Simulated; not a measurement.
# C2OH6, PBE: a self-consistent calculation at fixed positions

Program: an electronic-structure code (development build), plane waves with its own PAW datasets. The system is an isolated atom, molecule or cluster in a periodic box.

## Input

Lengths are in Å, energies in eV and positions fractional. Keys for the starting density, mixing and convergence are left out.

```yaml
crystal:
  lattice:
    - [15.140724, 0.0, 0.0]
    - [0.0, 14.033404, 0.0]
    - [0.0, 0.0, 14.978252]
  atoms:
    - { symbol: C, position: [0.453684656, 0.5025311, 0.555744447] }
    - { symbol: O, position: [0.474272045, 0.435340907, 0.489425095] }
    - { symbol: C, position: [0.550976663, 0.468976722, 0.443718081] }
    - { symbol: H, position: [0.441975366, 0.575886268, 0.522241564] }
    - { symbol: H, position: [0.503641636, 0.513552294, 0.60263994] }
    - { symbol: H, position: [0.393096066, 0.483766667, 0.587495532] }
    - { symbol: H, position: [0.540444752, 0.538368414, 0.415409446] }
    - { symbol: H, position: [0.570658396, 0.424113732, 0.39736006] }
    - { symbol: H, position: [0.606903934, 0.482414299, 0.493569736] }
kpoints:
  mp_grid: { grid: [1, 1, 1], shift: [0.0, 0.0, 0.0] }
magnetization:
  spin_polarized: false
scf:
  occupations: { method: fermi_dirac }
  lower_state_search: "off"
hamiltonian:
  pseudopotentials: { kind: paw }
  xc: pbe
basis:
  ecutwfc: 420
```

## Result

- Free energy: -1164.2826 eV per cell, -129.3647 eV per atom (its zero depends on the PAW datasets)
- Energy extrapolated to zero smearing: -1164.2826 eV per cell
- Valence electrons: 20
- k-points at the start of the run: 1
- Spin: not polarised

Electrons near each atom are the smooth valence density's integral over a sphere (radii in Å: C 1.06, O 0.95, H 0.66). The spheres may overlap, only waves up to 11 Å⁻¹ are summed, and the values aren't ionic charges.

| Atom | Electrons |
|---|---|
| C 1 | 4.82 |
| O 2 | 5.95 |
| C 3 | 4.83 |
| H 4 | 0.81 |
| H 5 | 0.95 |
| H 6 | 0.91 |
| H 7 | 0.91 |
| H 8 | 1.03 |
| H 9 | 0.83 |

Long-wave Fourier components of the smooth valence density, as its integral over the cell times exp(-iG·r), in electrons:

| h k l | d, Å | Re | Im |
|---|---|---|---|
| 1 0 0 | 15.141 | -18.6 | -0.56 |
| 0 0 1 | 14.978 | -18.5 | -0.31 |
| 0 1 0 | 14.033 | -18.7 | -3.00 |
| 1 0 1 | 10.648 | 18.6 | 0.90 |
| 1 0 -1 | 10.648 | 15.8 | 0.27 |
| 1 1 0 | 10.292 | 17.5 | 3.34 |
| 1 -1 0 | 10.292 | 17.3 | -2.34 |
| 0 1 1 | 10.241 | 16.7 | 3.06 |
| 0 1 -1 | 10.241 | 17.9 | 2.67 |
| 1 1 1 | 8.483 | -17.0 | -3.58 |
| 1 1 -1 | 8.483 | -15.4 | -2.89 |
| 1 -1 1 | 8.483 | -17.9 | 2.11 |
| 1 -1 -1 | 8.483 | -14.0 | 2.28 |
| 2 0 0 | 7.570 | 14.9 | 1.14 |

This state isn't known to be the ground state.
